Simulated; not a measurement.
# C2Cl6F6Co2, r2SCAN: a self-consistent calculation at fixed positions

Program: an electronic-structure code (development build), plane waves with its own PAW datasets. The cell is a known structure type with other elements put in, at an estimated volume. It was generated, and needn't be a real material.

## Input

Lengths are in Å, energies in eV and positions fractional. Keys for the starting density, mixing and convergence are left out.

```yaml
crystal:
  lattice:
    - [5.809385, 4.681335, 0.0]
    - [5.809385, -4.681335, 0.0]
    - [0.29486, 0.0, -6.206503]
  atoms:
    - { symbol: C, position: [0.3542, 0.3542, 0.2408] }
    - { symbol: C, position: [0.6458, 0.6458, 0.7592] }
    - { symbol: Cl, position: [0.3005, 0.9488, 0.19383] }
    - { symbol: Cl, position: [0.0512, 0.6995, 0.80617] }
    - { symbol: Cl, position: [0.6995, 0.0512, 0.80617] }
    - { symbol: Cl, position: [0.9488, 0.3005, 0.19383] }
    - { symbol: F, position: [0.37036, 0.37036, 0.0265] }
    - { symbol: F, position: [0.62964, 0.62964, 0.9735] }
    - { symbol: Cl, position: [0.17275, 0.17275, 0.6389] }
    - { symbol: Cl, position: [0.82725, 0.82725, 0.3611] }
    - { symbol: Co, position: [0.19175, 0.19175, 0.31805] }
    - { symbol: Co, position: [0.80825, 0.80825, 0.68195] }
    - { symbol: F, position: [0.52016, 0.29056, 0.3157] }
    - { symbol: F, position: [0.70944, 0.47984, 0.6843] }
    - { symbol: F, position: [0.47984, 0.70944, 0.6843] }
    - { symbol: F, position: [0.29056, 0.52016, 0.3157] }
kpoints:
  mp_grid: { grid: [3, 3, 3], shift: [0.0, 0.0, 0.5] }
magnetization:
  spin_polarized: false
scf:
  occupations: { method: fermi_dirac }
  lower_state_search: "off"
hamiltonian:
  pseudopotentials: { kind: paw }
  xc: r2scan
basis:
  ecutwfc: 500
```

## Result

- Free energy: -22124.5085 eV per cell, -1382.7818 eV per atom (its zero depends on the PAW datasets)
- Energy extrapolated to zero smearing: -22124.2959 eV per cell
- Valence electrons: 126
- k-points at the start of the run: 10
- Spin: not polarised

Electrons near each atom are the smooth valence density's integral over a sphere (radii in Å: C 1.06, Cl 1.28, F 0.96, Co 1.39). The spheres may overlap, only waves up to 11 Å⁻¹ are summed, and the values aren't ionic charges.

| Atom | Electrons |
|---|---|
| C 1 | 5.70 |
| C 2 | 5.70 |
| Cl 3 | 6.28 |
| Cl 4 | 6.28 |
| Cl 5 | 6.28 |
| Cl 6 | 6.28 |
| F 7 | 6.87 |
| F 8 | 6.87 |
| Cl 9 | 6.28 |
| Cl 10 | 6.28 |
| Co 11 | 17.76 |
| Co 12 | 17.76 |
| F 13 | 6.89 |
| F 14 | 6.89 |
| F 15 | 6.89 |
| F 16 | 6.89 |

Long-wave Fourier components of the smooth valence density, as its integral over the cell times exp(-iG·r), in electrons:

| h k l | d, Å | Re | Im |
|---|---|---|---|
| 0 1 0 | 7.287 | -4.91 | 0.00 |
| 1 0 0 | 7.287 | -4.91 | 0.00 |
| 0 0 1 | 6.207 | -9.57 | 0.00 |
| 1 1 0 | 5.803 | -22.1 | 0.00 |
| 0 1 1 | 4.796 | -47.7 | 0.00 |
| 1 0 1 | 4.796 | -47.7 | 0.00 |
| 1 -1 0 | 4.681 | 48.7 | 0.00 |
| 0 1 -1 | 4.657 | 32.1 | 0.00 |
| 1 0 -1 | 4.657 | 32.1 | 0.00 |
| 1 1 1 | 4.343 | 6.39 | 0.00 |
| 1 1 -1 | 4.142 | 9.18 | 0.00 |
| 1 -1 1 | 3.737 | -9.97 | 0.00 |
| 1 -1 -1 | 3.737 | -9.97 | 0.00 |
| 0 2 0 | 3.643 | -26.0 | 0.00 |

This state isn't known to be the ground state.
